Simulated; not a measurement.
# Ga3ZnF6, PBE: a self-consistent calculation at fixed positions

Program: an electronic-structure code (development build), plane waves with its own PAW datasets. The cell is a known structure type with other elements put in, at an estimated volume. It was generated, and needn't be a real material.

## Input

Lengths are in Å, energies in eV and positions fractional. Keys for the starting density, mixing and convergence are left out.

```yaml
crystal:
  lattice:
    - [0.0, 3.813582, 3.813582]
    - [3.813582, 0.0, 3.813582]
    - [3.813582, 3.813582, 0.0]
  atoms:
    - { symbol: Ga, position: [0.25, 0.25, 0.25] }
    - { symbol: Ga, position: [0.75, 0.75, 0.75] }
    - { symbol: Ga, position: [0.0, 0.0, 0.0] }
    - { symbol: Zn, position: [0.5, 0.5, 0.5] }
    - { symbol: F, position: [0.7098, 0.2902, 0.2902] }
    - { symbol: F, position: [0.2902, 0.7098, 0.2902] }
    - { symbol: F, position: [0.2902, 0.7098, 0.7098] }
    - { symbol: F, position: [0.7098, 0.2902, 0.7098] }
    - { symbol: F, position: [0.2902, 0.2902, 0.7098] }
    - { symbol: F, position: [0.7098, 0.7098, 0.2902] }
kpoints:
  mp_grid: { grid: [4, 4, 4], shift: [0.0, 0.0, 0.0] }
magnetization:
  spin_polarized: false
scf:
  occupations: { method: fermi_dirac, width: 0.0561 }
  lower_state_search: "off"
hamiltonian:
  pseudopotentials: { kind: paw }
  xc: pbe
basis:
  ecutwfc: 420
```

## Result

- Free energy: -19507.4660 eV per cell, -1950.7466 eV per atom (its zero depends on the PAW datasets)
- Energy extrapolated to zero smearing: -19507.4587 eV per cell
- Valence electrons: 93
- k-points at the start of the run: 8
- Spin: not polarised

Electrons near each atom are the smooth valence density's integral over a sphere (radii in Å: Ga 1.40, Zn 1.40, F 0.96). The spheres may overlap, only waves up to 11 Å⁻¹ are summed, and the values aren't ionic charges.

| Atom | Electrons |
|---|---|
| Ga 1 | 11.57 |
| Ga 2 | 11.57 |
| Ga 3 | 11.89 |
| Zn 4 | 19.07 |
| F 5 | 6.92 |
| F 6 | 6.92 |
| F 7 | 6.92 |
| F 8 | 6.92 |
| F 9 | 6.92 |
| F 10 | 6.92 |

Long-wave Fourier components of the smooth valence density, as its integral over the cell times exp(-iG·r), in electrons:

| h k l | d, Å | Re | Im |
|---|---|---|---|
| 0 0 1 | 4.404 | -8.58 | 0.00 |
| 0 1 0 | 4.404 | -8.58 | 0.00 |
| 1 0 0 | 4.404 | -8.58 | 0.00 |
| 1 1 1 | 4.404 | -8.58 | 0.00 |
| 0 1 1 | 3.814 | 12.8 | 0.00 |
| 1 0 1 | 3.814 | 12.8 | 0.00 |
| 1 1 0 | 3.814 | 12.8 | 0.00 |
| 1 2 1 | 2.697 | 25.7 | 0.00 |
| 2 1 1 | 2.697 | 25.7 | 0.00 |
| 0 1 -1 | 2.697 | 25.7 | 0.00 |
| 1 0 -1 | 2.697 | 25.7 | 0.00 |
| 1 1 2 | 2.697 | 25.7 | 0.00 |
| 1 -1 0 | 2.697 | 25.7 | 0.00 |
| 1 1 -1 | 2.300 | 2.31 | 0.00 |

This state isn't known to be the ground state.
